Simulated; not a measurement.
# Ni2O8S2, PBE +U: a self-consistent calculation at fixed positions

Program: an electronic-structure code (development build), plane waves with its own PAW datasets. The cell matches entry 2310652 of the Crystallography Open Database, at 0.985 times its volume per atom.

## Input

Lengths are in Å, energies in eV and positions fractional. Keys for the starting density, mixing and convergence are left out.

```yaml
crystal:
  lattice:
    - [2.56441311, 3.90109167, 0.0]
    - [2.56441311, -3.90109167, 0.0]
    - [0.0, 0.0, -6.3058197]
  atoms:
    - { symbol: Ni, position: [0.0, 0.0, 0.0], spin: 2.0 }
    - { symbol: Ni, position: [0.0, 0.0, 0.5], spin: -2.0 }
    - { symbol: O, position: [0.25, 0.75, 0.98] }
    - { symbol: O, position: [0.75, 0.25, 0.48] }
    - { symbol: O, position: [0.75, 0.25, 0.02] }
    - { symbol: O, position: [0.25, 0.75, 0.52] }
    - { symbol: S, position: [0.35, 0.65, 0.75] }
    - { symbol: S, position: [0.65, 0.35, 0.25] }
    - { symbol: O, position: [0.722, 0.778, 0.75] }
    - { symbol: O, position: [0.278, 0.222, 0.25] }
    - { symbol: O, position: [0.778, 0.722, 0.25] }
    - { symbol: O, position: [0.222, 0.278, 0.75] }
kpoints:
  mp_grid: { grid: [4, 4, 3], shift: [0.0, 0.0, 0.0] }
magnetization:
  spin_polarized: true
scf:
  occupations: { method: tetrahedron }
hamiltonian:
  pseudopotentials: { kind: paw }
  xc: pbe
  hubbard:
    projectors: all-electron-ortho-atomic
    sites: [{ species: Ni, l: d, u_eff: 2.07 }]
basis:
  ecutwfc: 420
```

## Result

- Free energy: -18012.5264 eV per cell, -1501.0439 eV per atom (its zero depends on the PAW datasets)
- Valence electrons: 96
- k-points at the start of the run: 17
- Spin: collinear
- Total spin moment of the cell: about 0.0 μB

Electrons near each atom are the smooth valence density's integral over a sphere (radii in Å: Ni 1.38, O 0.95, S 1.32). The spheres may overlap, only waves up to 11 Å⁻¹ are summed, and the values aren't ionic charges. The spin moments are the program's own, from other spheres that don't overlap.

| Atom | Electrons | Spin moment, μB |
|---|---|---|
| Ni 1 | 17.84 | 1.59 |
| Ni 2 | 17.84 | -1.59 |
| O 3 | 5.71 | 0.02 |
| O 4 | 5.71 | -0.02 |
| O 5 | 5.71 | 0.02 |
| O 6 | 5.71 | -0.02 |
| S 7 | 7.72 | 0.00 |
| S 8 | 7.72 | 0.00 |
| O 9 | 5.82 | 0.00 |
| O 10 | 5.82 | 0.00 |
| O 11 | 5.82 | 0.00 |
| O 12 | 5.82 | 0.00 |

Long-wave Fourier components of the smooth valence density, as its integral over the cell times exp(-iG·r), in electrons:

| h k l | d, Å | Re | Im |
|---|---|---|---|
| 0 1 0 | 4.286 | 26.3 | 0.00 |
| 1 0 0 | 4.286 | 26.3 | 0.00 |
| 1 -1 0 | 3.901 | 26.3 | 0.00 |
| 0 1 1 | 3.545 | -7.03 | 0.00 |
| 0 1 -1 | 3.545 | 7.03 | 0.00 |
| 1 0 1 | 3.545 | 7.03 | 0.00 |
| 1 0 -1 | 3.545 | -7.03 | 0.00 |
| 1 -1 1 | 3.318 | -11.3 | 0.00 |
| 1 -1 -1 | 3.318 | 11.3 | 0.00 |
| 0 0 2 | 3.153 | 22.2 | 0.00 |
| 1 1 0 | 2.564 | 27.7 | 0.00 |
| 0 1 2 | 2.540 | 26.6 | 0.00 |
| 0 1 -2 | 2.540 | 26.6 | 0.00 |
| 1 0 2 | 2.540 | 26.6 | 0.00 |

This state isn't known to be the ground state.
